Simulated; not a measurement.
# CrF3K, HSE06: a self-consistent calculation at fixed positions

Program: an electronic-structure code (development build), plane waves with its own PAW datasets. The cell is a known structure type with other elements put in, at an estimated volume. It was generated, and needn't be a real material.

## Input

Lengths are in Å, energies in eV and positions fractional. Keys for the starting density, mixing and convergence are left out.

```yaml
crystal:
  lattice:
    - [4.14513932, 0.0, 0.0]
    - [0.0, 4.14513932, 0.0]
    - [0.0, 0.0, 4.14513932]
  atoms:
    - { symbol: Cr, position: [0.5, 0.5, 0.5], spin: 3.0 }
    - { symbol: F, position: [0.0, 0.5, 0.5] }
    - { symbol: F, position: [0.5, 0.0, 0.5] }
    - { symbol: F, position: [0.5, 0.5, 0.0] }
    - { symbol: K, position: [0.0, 0.0, 0.0] }
kpoints:
  mp_grid: { grid: [4, 4, 4], shift: [0, 0, 0] }
magnetization:
  spin_polarized: true
scf:
  occupations: { method: gaussian, width: 0.1823 }
hamiltonian:
  pseudopotentials: { kind: paw }
  xc: hse06
basis:
  ecutwfc: 420
```

## Result

- Free energy: -7345.0414 eV per cell, -1469.0083 eV per atom (its zero depends on the PAW datasets)
- Energy extrapolated to zero smearing: -7345.0414 eV per cell
- Valence electrons: 44
- k-points at the start of the run: 10
- Spin: collinear
- Total spin moment of the cell: about 4.0 μB

Electrons near each atom are the smooth valence density's integral over a sphere (radii in Å: Cr 1.40, F 0.96, K 1.40). The spheres may overlap, only waves up to 11 Å⁻¹ are summed, and the values aren't ionic charges. The spin moments are the program's own, from other spheres that don't overlap.

| Atom | Electrons | Spin moment, μB |
|---|---|---|
| Cr 1 | 13.31 | 3.25 |
| F 2 | 6.78 | 0.06 |
| F 3 | 6.78 | 0.06 |
| F 4 | 6.76 | 0.01 |
| K 5 | 7.82 | 0.00 |

Long-wave Fourier components of the smooth valence density, as its integral over the cell times exp(-iG·r), in electrons:

| h k l | d, Å | Re | Im |
|---|---|---|---|
| 0 0 1 | 4.145 | -11.0 | 0.00 |
| 0 1 0 | 4.145 | -10.8 | 0.00 |
| 1 0 0 | 4.145 | -10.8 | 0.00 |
| 0 1 1 | 2.931 | 8.74 | 0.00 |
| 0 1 -1 | 2.931 | 8.74 | 0.00 |
| 1 0 1 | 2.931 | 8.74 | 0.00 |
| 1 0 -1 | 2.931 | 8.74 | 0.00 |
| 1 1 0 | 2.931 | 8.63 | 0.00 |
| 1 -1 0 | 2.931 | 8.63 | 0.00 |
| 1 1 1 | 2.393 | 10.2 | 0.00 |
| 1 1 -1 | 2.393 | 10.2 | 0.00 |
| 1 -1 1 | 2.393 | 10.2 | 0.00 |
| 1 -1 -1 | 2.393 | 10.2 | 0.00 |
| 0 0 2 | 2.073 | 22.8 | 0.00 |

A later search on this cell and these settings reached a state 11 meV per atom lower, so the state above isn't the ground state. A hybrid can settle in a wrong state on a partly filled d or f shell, so these values are doubtful.
